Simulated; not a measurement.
# Br2Am2O2, a composed functional: a self-consistent calculation at fixed positions

Program: an electronic-structure code (development build), plane waves with its own PAW datasets. The cell is a known structure type with other elements put in, at an estimated volume. It was generated, and needn't be a real material.

## Input

Lengths are in Å, energies in eV and positions fractional. Keys for the starting density, mixing and convergence are left out.

```yaml
crystal:
  lattice:
    - [3.771703, 0.0, 0.0]
    - [0.0, 3.771703, 0.0]
    - [0.0, 0.0, 8.654888]
  atoms:
    - { symbol: Br, position: [0.25, 0.25, 0.649] }
    - { symbol: Br, position: [0.75, 0.75, 0.351] }
    - { symbol: Am, position: [0.25, 0.25, 0.206], spin: 6.0 }
    - { symbol: Am, position: [0.75, 0.75, 0.794], spin: 6.0 }
    - { symbol: O, position: [0.75, 0.25, 0.0] }
    - { symbol: O, position: [0.25, 0.75, 0.0] }
kpoints:
  mp_grid: { grid: [3, 3, 1], shift: [0, 0, 0] }
magnetization:
  spin_polarized: true
scf:
  occupations: { method: fermi_dirac }
hamiltonian:
  pseudopotentials: { kind: paw }
  xc:
    exchange: pbe
    correlation: pbe
    exx: [{ coeff: 0.16, omega: 0.61 }, { coeff: 0.12 }]
basis:
  ecutwfc: 420
```

## Result

The hybrid ran on the mesh above. Its free energy and density were then corrected to a 5×5×2 mesh, by adding the change that a PBE run showed between the two meshes.

- Free energy: -37933.1534 eV per cell, -6322.1922 eV per atom (its zero depends on the PAW datasets)
- Valence electrons: 60
- Spin: collinear
- Total spin moment of the cell: about 12.0 μB

Electrons near each atom are the smooth valence density's integral over a sphere (radii in Å: Br 1.40, Am 1.40, O 0.95). The spheres may overlap, only waves up to 11 Å⁻¹ are summed, and the values aren't ionic charges. The spin moments are the program's own, from other spheres that don't overlap.

| Atom | Electrons | Spin moment, μB |
|---|---|---|
| Br 1 | 6.23 | -0.01 |
| Br 2 | 6.23 | -0.01 |
| Am 3 | 14.31 | 5.90 |
| Am 4 | 14.31 | 5.90 |
| O 5 | 5.50 | -0.48 |
| O 6 | 5.50 | -0.48 |

Long-wave Fourier components of the smooth valence density, as the integral over the cell of the density times exp(-iG·r), in electrons:

| h k l | d, Å | Re | Im |
|---|---|---|---|
| 0 0 1 | 8.655 | 12.8 | 0.00 |
| 0 0 2 | 4.327 | -12.0 | 0.00 |
| 0 1 1 | 3.458 | -13.4 | 0.00 |
| 0 1 -1 | 3.458 | 13.4 | 0.00 |
| 1 0 1 | 3.458 | -13.4 | 0.00 |
| 1 0 -1 | 3.458 | 13.4 | 0.00 |
| 0 0 3 | 2.885 | 1.70 | 0.00 |
| 0 1 2 | 2.843 | -13.4 | 0.00 |
| 0 1 -2 | 2.843 | 13.4 | 0.00 |
| 1 0 2 | 2.843 | -13.4 | 0.00 |
| 1 0 -2 | 2.843 | 13.4 | 0.00 |
| 1 1 0 | 2.667 | -11.4 | 0.00 |
| 1 -1 0 | 2.667 | 11.4 | 0.00 |
| 1 1 1 | 2.549 | 6.41 | 0.00 |

This state isn't known to be the ground state. The atoms' spin moments are those before the correction to the finer mesh. An open f shell has many self-consistent states, and a run often ends in a higher one.
